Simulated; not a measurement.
# ScBC4N4, r2SCAN: a self-consistent calculation at fixed positions

Program: an electronic-structure code (development build), plane waves with its own PAW datasets. The cell is a known structure type with other elements put in, at an estimated volume. It was generated, and needn't be a real material.

## Input

Lengths are in Å, energies in eV and positions fractional. Keys for the starting density, mixing and convergence are left out.

```yaml
crystal:
  lattice:
    - [5.723928, 0.0, 0.0]
    - [0.0, 5.723928, 0.0]
    - [0.0, 0.0, 5.723928]
  atoms:
    - { symbol: Sc, position: [0.5, 0.5, 0.5] }
    - { symbol: B, position: [0.0, 0.0, 0.0] }
    - { symbol: C, position: [0.83314, 0.16686, 0.16686] }
    - { symbol: C, position: [0.16686, 0.16686, 0.83314] }
    - { symbol: C, position: [0.16686, 0.83314, 0.16686] }
    - { symbol: C, position: [0.83314, 0.83314, 0.83314] }
    - { symbol: "N", position: [0.7129, 0.2871, 0.2871] }
    - { symbol: "N", position: [0.2871, 0.2871, 0.7129] }
    - { symbol: "N", position: [0.2871, 0.7129, 0.2871] }
    - { symbol: "N", position: [0.7129, 0.7129, 0.7129] }
kpoints:
  mp_grid: { grid: [3, 3, 3], shift: [0.5, 0.5, 0.5] }
magnetization:
  spin_polarized: false
scf:
  occupations: { method: fermi_dirac }
  lower_state_search: "off"
hamiltonian:
  pseudopotentials: { kind: paw }
  xc: r2scan
basis:
  ecutwfc: 500
```

## Result

- Free energy: -4841.9822 eV per cell, -484.1982 eV per atom (its zero depends on the PAW datasets)
- Energy extrapolated to zero smearing: -4841.8568 eV per cell
- Valence electrons: 50
- k-points at the start of the run: 4
- Spin: not polarised

Electrons near each atom are the smooth valence density's integral over a sphere (radii in Å: Sc 1.40, B 1.15, C 1.06, N 1.02). The spheres may overlap, only waves up to 11 Å⁻¹ are summed, and the values aren't ionic charges.

| Atom | Electrons |
|---|---|
| Sc 1 | 9.82 |
| B 2 | 3.52 |
| C 3 | 4.55 |
| C 4 | 4.55 |
| C 5 | 4.55 |
| C 6 | 4.55 |
| N 7 | 5.31 |
| N 8 | 5.31 |
| N 9 | 5.31 |
| N 10 | 5.31 |

Long-wave Fourier components of the smooth valence density, as its integral over the cell times exp(-iG·r), in electrons:

| h k l | d, Å | Re | Im |
|---|---|---|---|
| 0 0 1 | 5.724 | -4.15 | 0.00 |
| 0 1 0 | 5.724 | -4.15 | 0.00 |
| 1 0 0 | 5.724 | -4.15 | 0.00 |
| 0 1 1 | 4.047 | 13.3 | 0.00 |
| 0 1 -1 | 4.047 | 13.3 | 0.00 |
| 1 0 1 | 4.047 | 13.3 | 0.00 |
| 1 0 -1 | 4.047 | 13.3 | 0.00 |
| 1 1 0 | 4.047 | 13.3 | 0.00 |
| 1 -1 0 | 4.047 | 13.3 | 0.00 |
| 1 1 1 | 3.305 | -4.22 | -19.9 |
| 1 1 -1 | 3.305 | -4.22 | 19.9 |
| 1 -1 1 | 3.305 | -4.22 | 19.9 |
| 1 -1 -1 | 3.305 | -4.22 | -19.9 |
| 0 0 2 | 2.862 | -8.36 | 0.00 |

This state isn't known to be the ground state.
